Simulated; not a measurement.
# Hg2Br6Cs2, ωPBEh: a self-consistent calculation at fixed positions

Program: an electronic-structure code (development build), plane waves with its own PAW datasets. The cell is a known structure type with other elements put in, at an estimated volume. It was generated, and needn't be a real material.

## Input

Lengths are in Å, energies in eV and positions fractional. Keys for the starting density, mixing and convergence are left out.

```yaml
crystal:
  lattice:
    - [3.856507, 6.679665, 0.0]
    - [-3.856507, 6.679665, 0.0]
    - [0.0, 0.0, 6.600307]
  atoms:
    - { symbol: Hg, position: [0.0, 0.0, 0.0] }
    - { symbol: Hg, position: [0.0, 0.0, 0.5] }
    - { symbol: Br, position: [0.153, 0.153, 0.25] }
    - { symbol: Br, position: [0.847, 0.306, 0.75] }
    - { symbol: Br, position: [0.694, 0.153, 0.25] }
    - { symbol: Br, position: [0.847, 0.847, 0.75] }
    - { symbol: Br, position: [0.153, 0.694, 0.25] }
    - { symbol: Br, position: [0.306, 0.847, 0.75] }
    - { symbol: Cs, position: [0.3333, 0.3334, 0.75] }
    - { symbol: Cs, position: [0.6666, 0.6667, 0.25] }
kpoints:
  mp_grid: { grid: [2, 2, 2], shift: [0, 0, 0] }
magnetization:
  spin_polarized: false
scf:
  occupations: { method: fermi_dirac, width: 0.1392 }
hamiltonian:
  pseudopotentials: { kind: paw }
  xc: wpbeh
basis:
  ecutwfc: 420
```

## Result

The hybrid ran on the mesh above. Its free energy and density were then corrected to a 3×3×3 mesh, by adding the change that a PBE run showed between the two meshes.

- Free energy: -55669.6794 eV per cell, -5566.9679 eV per atom (its zero depends on the PAW datasets)
- Valence electrons: 100
- k-points at the start of the run: 6
- Spin: not polarised

Electrons near each atom are the smooth valence density's integral over a sphere (radii in Å: Hg 1.40, Br 1.40, Cs 1.40). The spheres may overlap, only waves up to 11 Å⁻¹ are summed, and the values aren't ionic charges.

| Atom | Electrons |
|---|---|
| Hg 1 | 18.68 |
| Hg 2 | 18.68 |
| Br 3 | 6.18 |
| Br 4 | 6.18 |
| Br 5 | 6.18 |
| Br 6 | 6.18 |
| Br 7 | 6.18 |
| Br 8 | 6.18 |
| Cs 9 | 6.67 |
| Cs 10 | 6.67 |

Long-wave Fourier components of the smooth valence density, as the integral over the cell of the density times exp(-iG·r), in electrons:

| h k l | d, Å | Re | Im |
|---|---|---|---|
| 0 1 0 | 6.680 | 38.3 | 0.00 |
| 1 0 0 | 6.680 | 38.3 | 0.00 |
| 1 1 0 | 6.680 | 38.3 | 0.00 |
| 0 1 1 | 4.695 | 2.49 | 0.00 |
| 0 1 -1 | 4.695 | -2.49 | 0.00 |
| 1 0 1 | 4.695 | 2.49 | 0.00 |
| 1 0 -1 | 4.695 | -2.49 | 0.00 |
| 1 1 1 | 4.695 | -2.49 | 0.00 |
| 1 1 -1 | 4.695 | 2.49 | 0.00 |
| 1 -1 0 | 3.857 | 30.6 | 0.01 |
| 1 2 0 | 3.857 | 30.6 | 0.00 |
| 2 1 0 | 3.857 | 30.6 | 0.00 |
| 0 2 0 | 3.340 | 13.4 | 0.00 |
| 2 0 0 | 3.340 | 13.4 | 0.00 |

This state isn't known to be the ground state.
